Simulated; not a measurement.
# MgI2, PBE: a self-consistent calculation at fixed positions

Program: an electronic-structure code (development build), plane waves with its own PAW datasets. The cell matches entry 2013551 of the Crystallography Open Database, at 1.019 times its volume per atom.

## Input

Lengths are in Å, energies in eV and positions fractional. Keys for the starting density, mixing and convergence are left out.

```yaml
crystal:
  lattice:
    - [4.18013, 0.0, 0.0]
    - [-2.090065, 3.620099, 0.0]
    - [0.0, 0.0, 6.905662]
  atoms:
    - { symbol: Mg, position: [0.0, 0.0, 0.0] }
    - { symbol: I, position: [0.3333, 0.6667, 0.75763] }
    - { symbol: I, position: [0.6667, 0.3333, 0.24237] }
kpoints:
  mp_grid: { grid: [5, 5, 3], shift: [0.0, 0.0, 0.0] }
magnetization:
  spin_polarized: false
scf:
  occupations: { method: fermi_dirac }
  lower_state_search: "off"
hamiltonian:
  pseudopotentials: { kind: paw }
  xc: pbe
basis:
  ecutwfc: 420
```

## Result

- Free energy: -16952.7864 eV per cell, -5650.9288 eV per atom (its zero depends on the PAW datasets)
- Energy extrapolated to zero smearing: -16952.7864 eV per cell
- Valence electrons: 44
- k-points at the start of the run: 24
- Spin: not polarised

Electrons near each atom are the smooth valence density's integral over a sphere (radii in Å: Mg 1.40, I 1.40). The spheres may overlap, only waves up to 11 Å⁻¹ are summed, and the values aren't ionic charges.

| Atom | Electrons |
|---|---|
| Mg 1 | 8.79 |
| I 2 | 15.13 |
| I 3 | 15.13 |

Long-wave Fourier components of the smooth valence density, as its integral over the cell times exp(-iG·r), in electrons:

| h k l | d, Å | Re | Im |
|---|---|---|---|
| 0 0 1 | 6.906 | 10.5 | 0.00 |
| 0 1 0 | 3.620 | -4.13 | 0.00 |
| 1 0 0 | 3.620 | -4.13 | 0.00 |
| 1 -1 0 | 3.620 | -4.14 | 0.00 |
| 0 0 2 | 3.453 | -15.1 | 0.00 |
| 0 1 1 | 3.206 | -11.8 | 0.00 |
| 0 1 -1 | 3.206 | 25.2 | 0.00 |
| 1 0 1 | 3.206 | 25.2 | 0.00 |
| 1 0 -1 | 3.206 | -11.8 | 0.00 |
| 1 -1 1 | 3.206 | -11.8 | 0.00 |
| 1 -1 -1 | 3.206 | 25.2 | 0.00 |
| 0 1 2 | 2.499 | 13.4 | 0.00 |
| 0 1 -2 | 2.499 | 16.3 | 0.00 |
| 1 0 2 | 2.499 | 16.3 | 0.00 |

This state isn't known to be the ground state.
